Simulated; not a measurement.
# Ga4O8H4, r2SCAN: a self-consistent calculation at fixed positions

Program: an electronic-structure code (development build), plane waves with its own PAW datasets. The cell is disordered. It was generated, and needn't be a real material.

## Input

Lengths are in Å, energies in eV and positions fractional. Keys for the starting density, mixing and convergence are left out.

```yaml
crystal:
  lattice:
    - [4.953188, -0.396967, 0.466557]
    - [-0.438609, 5.467526, 0.566582]
    - [0.000687, -0.196785, 5.253962]
  atoms:
    - { symbol: Ga, position: [0.829527, 0.279053, 0.008558] }
    - { symbol: Ga, position: [0.050135, 0.23423, 0.521613] }
    - { symbol: Ga, position: [0.573996, 0.776432, 0.787562] }
    - { symbol: Ga, position: [0.30562, 0.042006, 0.119791] }
    - { symbol: O, position: [0.028497, 0.9031, 0.819787] }
    - { symbol: O, position: [0.030495, 0.666346, 0.099763] }
    - { symbol: O, position: [0.748722, 0.855062, 0.173805] }
    - { symbol: O, position: [0.57733, 0.297462, 0.659615] }
    - { symbol: O, position: [0.633116, 0.081908, 0.400075] }
    - { symbol: O, position: [0.301898, 0.476896, 0.183613] }
    - { symbol: O, position: [0.2778, 0.409416, 0.839333] }
    - { symbol: O, position: [0.640307, 0.577537, 0.417595] }
    - { symbol: H, position: [0.35042, 0.99167, 0.586325] }
    - { symbol: H, position: [0.627872, 0.563055, 0.109656] }
    - { symbol: H, position: [0.097917, 0.834171, 0.44523] }
    - { symbol: H, position: [0.146931, 0.652805, 0.749555] }
kpoints:
  mp_grid: { grid: [4, 4, 4], shift: [0.5, 0.5, 0.5] }
magnetization:
  spin_polarized: false
scf:
  occupations: { method: methfessel_paxton, width: 0.0751 }
  lower_state_search: "off"
hamiltonian:
  pseudopotentials: { kind: paw }
  xc: r2scan
basis:
  ecutwfc: 500
```

## Result

- Free energy: -19740.3325 eV per cell, -1233.7708 eV per atom (its zero depends on the PAW datasets)
- Energy extrapolated to zero smearing: -19740.3321 eV per cell
- Valence electrons: 104
- k-points at the start of the run: 32
- Spin: not polarised

Electrons near each atom are the smooth valence density's integral over a sphere (radii in Å: Ga 1.40, O 0.95, H 0.66). The spheres may overlap, only waves up to 11 Å⁻¹ are summed, and the values aren't ionic charges.

| Atom | Electrons |
|---|---|
| Ga 1 | 11.84 |
| Ga 2 | 11.76 |
| Ga 3 | 11.80 |
| Ga 4 | 11.82 |
| O 5 | 5.51 |
| O 6 | 5.41 |
| O 7 | 5.44 |
| O 8 | 5.40 |
| O 9 | 5.48 |
| O 10 | 5.42 |
| O 11 | 5.48 |
| O 12 | 5.36 |
| H 13 | 0.47 |
| H 14 | 0.50 |
| H 15 | 0.50 |
| H 16 | 0.44 |

Long-wave Fourier components of the smooth valence density, as the integral over the cell of the density times exp(-iG·r), in electrons:

| h k l | d, Å | Re | Im |
|---|---|---|---|
| 0 1 0 | 5.435 | 5.31 | -9.24 |
| 0 0 1 | 5.216 | 12.2 | -0.26 |
| 1 0 0 | 4.907 | -1.68 | 3.27 |
| 1 -1 0 | 3.962 | 4.72 | 9.13 |
| 0 1 1 | 3.926 | -0.80 | 4.58 |
| 1 0 1 | 3.783 | 0.29 | -6.43 |
| 0 1 -1 | 3.619 | 3.37 | 9.58 |
| 1 0 -1 | 3.396 | 4.91 | -0.53 |
| 1 1 0 | 3.389 | -3.73 | -9.82 |
| 1 -1 1 | 3.198 | -16.6 | -1.07 |
| 1 -1 -1 | 3.114 | -0.29 | -11.0 |
| 1 1 1 | 3.020 | 4.33 | 9.06 |
| 0 2 0 | 2.718 | -11.5 | 4.18 |
| 1 1 -1 | 2.692 | -3.17 | -1.74 |

This state isn't known to be the ground state.
